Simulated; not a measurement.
# Tm4Sn2S10, r2SCAN: a self-consistent calculation at fixed positions

Program: an electronic-structure code (development build), plane waves with its own PAW datasets. The cell is a known structure type with other elements put in, then strained and with its atoms displaced. It was generated, and needn't be a real material.

## Input

Lengths are in Å, energies in eV and positions fractional. Keys for the starting density, mixing and convergence are left out.

```yaml
crystal:
  lattice:
    - [7.438103, 0.035336, -0.052579]
    - [0.051589, 10.97813, -0.203409]
    - [-0.025985, -0.068855, 3.777642]
  atoms:
    - { symbol: Tm, position: [0.446157, 0.181374, 0.513796] }
    - { symbol: Tm, position: [0.552527, 0.826324, 0.491308] }
    - { symbol: Tm, position: [0.961463, 0.33337, 0.465076] }
    - { symbol: Tm, position: [0.034095, 0.687997, 0.492003] }
    - { symbol: Sn, position: [0.994513, 0.998642, 0.993165] }
    - { symbol: Sn, position: [0.499291, 0.504224, 0.004465] }
    - { symbol: S, position: [0.853436, 0.101655, 0.498074] }
    - { symbol: S, position: [0.177943, 0.904452, 0.495848] }
    - { symbol: S, position: [0.333996, 0.401466, 0.523736] }
    - { symbol: S, position: [0.674243, 0.60125, 0.527014] }
    - { symbol: S, position: [0.169305, 0.194329, 0.00749] }
    - { symbol: S, position: [0.834091, 0.803237, 0.98835] }
    - { symbol: S, position: [0.665066, 0.309131, 0.000389] }
    - { symbol: S, position: [0.305715, 0.69667, 0.985896] }
    - { symbol: S, position: [0.479761, 0.003284, 0.980982] }
    - { symbol: S, position: [0.994387, 0.49238, 0.013458] }
kpoints:
  mp_grid: { grid: [3, 2, 5], shift: [0.0, 0.5, 0.0] }
magnetization:
  spin_polarized: false
scf:
  occupations: { method: fermi_dirac, width: 0.0373 }
  lower_state_search: standard
hamiltonian:
  pseudopotentials: { kind: paw }
  xc: r2scan
basis:
  ecutwfc: 500
```

## Result

- Free energy: -72843.9989 eV per cell, -4552.7499 eV per atom (its zero depends on the PAW datasets)
- Energy extrapolated to zero smearing: -72843.8611 eV per cell
- Valence electrons: 180
- k-points at the start of the run: 15
- Spin: not polarised

Electrons near each atom are the smooth valence density's integral over a sphere (radii in Å: Tm 1.40, Sn 1.40, S 1.32). The spheres may overlap, only waves up to 11 Å⁻¹ are summed, and the values aren't ionic charges.

| Atom | Electrons |
|---|---|
| Tm 1 | 20.89 |
| Tm 2 | 20.84 |
| Tm 3 | 20.93 |
| Tm 4 | 20.91 |
| Sn 5 | 12.42 |
| Sn 6 | 12.34 |
| S 7 | 5.51 |
| S 8 | 5.47 |
| S 9 | 5.50 |
| S 10 | 5.48 |
| S 11 | 5.45 |
| S 12 | 5.51 |
| S 13 | 5.43 |
| S 14 | 5.41 |
| S 15 | 5.38 |
| S 16 | 5.42 |

Long-wave Fourier components of the smooth valence density, as its integral over the cell times exp(-iG·r), in electrons:

| h k l | d, Å | Re | Im |
|---|---|---|---|
| 0 1 0 | 10.972 | -0.08 | 0.89 |
| 1 0 0 | 7.437 | 2.43 | -0.63 |
| 1 1 0 | 6.182 | -13.3 | 0.10 |
| 1 -1 0 | 6.131 | -5.84 | -3.28 |
| 0 2 0 | 5.486 | -24.8 | 4.28 |
| 1 2 0 | 4.434 | -13.1 | 2.73 |
| 1 -2 0 | 4.396 | 11.5 | -0.69 |
| 0 0 1 | 3.775 | -43.6 | -2.49 |
| 2 0 0 | 3.719 | 70.0 | 3.02 |
| 0 3 0 | 3.657 | -0.17 | -4.56 |
| 0 1 -1 | 3.611 | 0.65 | -3.58 |
| 2 1 0 | 3.532 | 28.0 | -0.37 |
| 0 1 1 | 3.530 | -1.30 | 1.85 |
| 2 -1 0 | 3.512 | -29.9 | 0.41 |

This state isn't known to be the ground state.
